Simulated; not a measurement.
# Bi4Gd2Na2, a composed functional: a self-consistent calculation at fixed positions

Program: an electronic-structure code (development build), plane waves with its own PAW datasets. The cell is a known structure type with other elements put in, at an estimated volume. It was generated, and needn't be a real material.

## Input

Lengths are in Å, energies in eV and positions fractional. Keys for the starting density, mixing and convergence are left out.

```yaml
crystal:
  lattice:
    - [4.69039848, 0.0, 0.0]
    - [0.0, 4.69039848, 0.0]
    - [0.0, 0.0, 10.04838011]
  atoms:
    - { symbol: Bi, position: [0.25, 0.25, 0.8174] }
    - { symbol: Bi, position: [0.75, 0.75, 0.1826] }
    - { symbol: Gd, position: [0.75, 0.75, 0.7617] }
    - { symbol: Gd, position: [0.25, 0.25, 0.2383] }
    - { symbol: Bi, position: [0.75, 0.25, 0.5] }
    - { symbol: Bi, position: [0.25, 0.75, 0.5] }
    - { symbol: Na, position: [0.75, 0.25, 0.0] }
    - { symbol: Na, position: [0.25, 0.75, 0.0] }
kpoints:
  mp_grid: { grid: [4, 4, 2], shift: [0.5, 0.5, 0.0] }
magnetization:
  spin_polarized: false
scf:
  occupations: { method: fermi_dirac }
  lower_state_search: "off"
hamiltonian:
  pseudopotentials: { kind: paw }
  xc: { exchange: { b88: 0.87, slater: 0.13 }, correlation: pbesol }
basis:
  ecutwfc: 420
```

## Result

- Free energy: -71224.2773 eV per cell, -8903.0347 eV per atom (its zero depends on the PAW datasets)
- Energy extrapolated to zero smearing: -71223.3794 eV per cell
- Valence electrons: 114
- k-points at the start of the run: 6
- Spin: not polarised

Electrons near each atom are the smooth valence density's integral over a sphere (radii in Å: Bi 1.40, Gd 1.40, Na 1.40). The spheres may overlap, only waves up to 11 Å⁻¹ are summed, and the values aren't ionic charges.

| Atom | Electrons |
|---|---|
| Bi 1 | 13.01 |
| Bi 2 | 13.01 |
| Gd 3 | 15.82 |
| Gd 4 | 15.82 |
| Bi 5 | 12.82 |
| Bi 6 | 12.82 |
| Na 7 | 8.53 |
| Na 8 | 8.53 |

Long-wave Fourier components of the smooth valence density, as its integral over the cell times exp(-iG·r), in electrons:

| h k l | d, Å | Re | Im |
|---|---|---|---|
| 0 0 1 | 10.048 | 3.25 | 0.00 |
| 0 0 2 | 5.024 | -5.05 | 0.00 |
| 0 1 1 | 4.250 | -6.97 | 0.00 |
| 0 1 -1 | 4.250 | 6.97 | 0.00 |
| 1 0 1 | 4.250 | -6.97 | 0.00 |
| 1 0 -1 | 4.250 | 6.97 | 0.00 |
| 0 1 2 | 3.429 | 10.3 | 0.00 |
| 0 1 -2 | 3.429 | -10.3 | 0.00 |
| 1 0 2 | 3.429 | 10.3 | 0.00 |
| 1 0 -2 | 3.429 | -10.3 | 0.00 |
| 0 0 3 | 3.349 | -25.7 | 0.00 |
| 1 1 0 | 3.317 | -8.91 | 0.00 |
| 1 -1 0 | 3.317 | 8.91 | 0.00 |
| 1 1 1 | 3.150 | -11.5 | 0.00 |

This state isn't known to be the ground state.
